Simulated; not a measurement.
# Mn2S4Rb4, r2SCAN +U: a self-consistent calculation at fixed positions

Program: an electronic-structure code (development build), plane waves with its own PAW datasets. The cell is a known structure type with other elements put in, at an estimated volume. It was generated, and needn't be a real material.

## Input

Lengths are in Å, energies in eV and positions fractional. Keys for the starting density, mixing and convergence are left out.

```yaml
crystal:
  lattice:
    - [0.0, 0.0, 6.491065]
    - [7.369941, 0.0, 0.0]
    - [3.684971, 6.954781, -3.245532]
  atoms:
    - { symbol: Mn, position: [0.25, 0.0, 0.0] }
    - { symbol: Mn, position: [0.75, 0.0, 0.0] }
    - { symbol: S, position: [0.90209, 0.27841, 0.80418] }
    - { symbol: S, position: [0.09791, 0.72159, 0.19582] }
    - { symbol: S, position: [0.59791, 0.08259, 0.19582] }
    - { symbol: S, position: [0.40209, 0.91741, 0.80418] }
    - { symbol: Rb, position: [0.14886, 0.19093, 0.29772] }
    - { symbol: Rb, position: [0.85114, 0.80907, 0.70228] }
    - { symbol: Rb, position: [0.35114, 0.48865, 0.70228] }
    - { symbol: Rb, position: [0.64886, 0.51135, 0.29772] }
kpoints:
  mp_grid: { grid: [3, 3, 3], shift: [0.0, 0.0, 0.5] }
magnetization:
  spin_polarized: false
scf:
  occupations: { method: cold, width: 0.267 }
  lower_state_search: "off"
hamiltonian:
  pseudopotentials: { kind: paw }
  xc: r2scan
  hubbard:
    projectors: all-electron-ortho-atomic
    sites: [{ species: Mn, l: d, u_eff: 2.57 }]
basis:
  ecutwfc: 500
```

## Result

- Free energy: -24545.0363 eV per cell, -2454.5036 eV per atom (its zero depends on the PAW datasets)
- Energy extrapolated to zero smearing: -24545.0431 eV per cell
- Valence electrons: 90
- k-points at the start of the run: 8
- Spin: not polarised

Electrons near each atom are the smooth valence density's integral over a sphere (radii in Å: Mn 1.40, S 1.32, Rb 1.40). The spheres may overlap, only waves up to 11 Å⁻¹ are summed, and the values aren't ionic charges.

| Atom | Electrons |
|---|---|
| Mn 1 | 14.10 |
| Mn 2 | 14.10 |
| S 3 | 5.27 |
| S 4 | 5.27 |
| S 5 | 5.27 |
| S 6 | 5.27 |
| Rb 7 | 7.45 |
| Rb 8 | 7.45 |
| Rb 9 | 7.45 |
| Rb 10 | 7.45 |

Eigenvalues of the Hubbard occupation matrices (for one spin):

- Mn 1 3d: 0.14 0.14 0.60 0.98 0.99
- Mn 2 3d: 0.14 0.14 0.60 0.98 0.99

Long-wave Fourier components of the smooth valence density, as its integral over the cell times exp(-iG·r), in electrons:

| h k l | d, Å | Re | Im |
|---|---|---|---|
| 0 0 1 | 6.955 | 26.0 | 0.00 |
| 0 1 0 | 6.512 | 25.3 | 0.00 |
| 0 1 1 | 6.512 | 25.3 | 0.00 |
| 1 1 -1 | 3.990 | 4.45 | 0.00 |
| 1 -1 0 | 3.990 | 4.45 | 0.00 |
| 1 -1 -2 | 3.990 | -4.45 | 0.00 |
| 1 1 1 | 3.990 | -4.45 | 0.00 |
| 0 1 -1 | 3.925 | 32.6 | 0.00 |
| 0 1 2 | 3.925 | 32.6 | 0.00 |
| 0 2 1 | 3.685 | 4.68 | 0.00 |
| 0 0 2 | 3.477 | -4.40 | 0.00 |
| 0 2 0 | 3.256 | 21.2 | 0.00 |
| 0 2 2 | 3.256 | 21.2 | 0.00 |
| 2 0 -1 | 3.245 | 8.79 | 0.00 |

A later search on this cell and these settings reached a state 38 meV per atom lower, so the state above isn't the ground state.
